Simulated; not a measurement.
# Co5La, PBE: a self-consistent calculation at fixed positions

Program: an electronic-structure code (development build), plane waves with its own PAW datasets. The cell is a known structure type with other elements put in, then strained and with its atoms displaced. It was generated, and needn't be a real material.

## Input

Lengths are in Å, energies in eV and positions fractional. Keys for the starting density, mixing and convergence are left out.

```yaml
crystal:
  lattice:
    - [2.513171, 4.314874, -0.145773]
    - [-2.559734, 4.341758, -0.017376]
    - [-0.102777, -0.075399, 3.822491]
  atoms:
    - { symbol: Co, position: [0.517511, 0.493018, 0.49417] }
    - { symbol: Co, position: [0.502283, 0.001239, 0.490843] }
    - { symbol: Co, position: [0.999857, 0.515636, 0.491602] }
    - { symbol: Co, position: [0.343894, 0.335309, 0.006393] }
    - { symbol: Co, position: [0.666147, 0.672708, 0.009557] }
    - { symbol: La, position: [0.999482, 0.003437, 0.001199] }
kpoints:
  mp_grid: { grid: [4, 4, 5], shift: [0.0, 0.5, 0.5] }
magnetization:
  spin_polarized: false
scf:
  occupations: { method: fermi_dirac }
  lower_state_search: "off"
hamiltonian:
  pseudopotentials: { kind: paw }
  xc: pbe
basis:
  ecutwfc: 420
```

## Result

- Free energy: -31880.2569 eV per cell, -5313.3761 eV per atom (its zero depends on the PAW datasets)
- Energy extrapolated to zero smearing: -31880.0304 eV per cell
- Valence electrons: 96
- k-points at the start of the run: 40
- Spin: not polarised

Electrons near each atom are the smooth valence density's integral over a sphere (radii in Å: Co 1.39, La 1.40). The spheres may overlap, only waves up to 11 Å⁻¹ are summed, and the values aren't ionic charges.

| Atom | Electrons |
|---|---|
| Co 1 | 16.97 |
| Co 2 | 16.96 |
| Co 3 | 16.97 |
| Co 4 | 16.97 |
| Co 5 | 17.00 |
| La 6 | 8.40 |

Long-wave Fourier components of the smooth valence density, as its integral over the cell times exp(-iG·r), in electrons:

| h k l | d, Å | Re | Im |
|---|---|---|---|
| 0 1 0 | 4.396 | -22.2 | 0.90 |
| 1 0 0 | 4.349 | -23.4 | 2.34 |
| 1 1 0 | 4.326 | -22.0 | 1.45 |
| 0 0 1 | 3.817 | -8.19 | -3.51 |
| 1 0 -1 | 2.965 | 2.85 | -2.30 |
| 0 1 1 | 2.919 | 4.34 | 0.61 |
| 1 1 -1 | 2.919 | 4.43 | -1.54 |
| 0 1 -1 | 2.846 | 3.61 | -1.32 |
| 1 1 1 | 2.808 | 3.87 | 1.44 |
| 1 0 1 | 2.781 | 2.99 | 0.01 |
| 1 -1 0 | 2.534 | 14.1 | -2.88 |
| 1 2 0 | 2.520 | 13.8 | -3.58 |
| 2 1 0 | 2.493 | 14.0 | 0.61 |
| 0 2 0 | 2.198 | 21.8 | -0.81 |

This state isn't known to be the ground state.
